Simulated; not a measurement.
# Co3YB2, PBE: a self-consistent calculation at fixed positions

Program: an electronic-structure code (development build), plane waves with its own PAW datasets. The cell matches entry 1510628 of the Crystallography Open Database, at 1.012 times its volume per atom.

## Input

Lengths are in Å, energies in eV and positions fractional. Keys for the starting density, mixing and convergence are left out.

```yaml
crystal:
  lattice:
    - [2.535173, 4.391044, 0.0]
    - [-2.535173, 4.391044, 0.0]
    - [0.0, 0.0, 3.046624]
  atoms:
    - { symbol: Co, position: [0.5, 0.5, 0.5] }
    - { symbol: Co, position: [0.5, 0.0, 0.5] }
    - { symbol: Co, position: [0.0, 0.5, 0.5] }
    - { symbol: "Y", position: [0.0, 0.0, 0.0] }
    - { symbol: B, position: [0.3333, 0.3334, 0.0] }
    - { symbol: B, position: [0.6666, 0.6667, 0.0] }
kpoints:
  mp_grid: { grid: [4, 4, 6], shift: [0.0, 0.0, 0.5] }
magnetization:
  spin_polarized: false
scf:
  occupations: { method: fermi_dirac }
  lower_state_search: "off"
hamiltonian:
  pseudopotentials: { kind: paw }
  xc: pbe
basis:
  ecutwfc: 420
```

## Result

- Free energy: -19541.9033 eV per cell, -3256.9839 eV per atom (its zero depends on the PAW datasets)
- Energy extrapolated to zero smearing: -19541.8392 eV per cell
- Valence electrons: 68
- k-points at the start of the run: 21
- Spin: not polarised

Electrons near each atom are the smooth valence density's integral over a sphere (radii in Å: Co 1.39, Y 1.40, B 1.15). The spheres may overlap, only waves up to 11 Å⁻¹ are summed, and the values aren't ionic charges.

| Atom | Electrons |
|---|---|
| Co 1 | 17.25 |
| Co 2 | 17.25 |
| Co 3 | 17.25 |
| Y 4 | 8.98 |
| B 5 | 2.90 |
| B 6 | 2.90 |

Long-wave Fourier components of the smooth valence density, as its integral over the cell times exp(-iG·r), in electrons:

| h k l | d, Å | Re | Im |
|---|---|---|---|
| 0 1 0 | 4.391 | -9.24 | 0.00 |
| 1 0 0 | 4.391 | -9.24 | 0.00 |
| 1 1 0 | 4.391 | -9.23 | 0.00 |
| 0 0 1 | 3.047 | -30.0 | 0.00 |
| 1 -1 0 | 2.535 | -5.34 | 0.00 |
| 1 2 0 | 2.535 | -5.34 | 0.00 |
| 2 1 0 | 2.535 | -5.34 | 0.00 |
| 0 1 1 | 2.503 | 14.5 | 0.00 |
| 0 1 -1 | 2.503 | 14.5 | 0.00 |
| 1 0 1 | 2.503 | 14.5 | 0.00 |
| 1 0 -1 | 2.503 | 14.5 | 0.00 |
| 1 1 1 | 2.503 | 14.5 | 0.00 |
| 1 1 -1 | 2.503 | 14.5 | 0.00 |
| 0 2 0 | 2.196 | 33.5 | 0.00 |

This state isn't known to be the ground state.
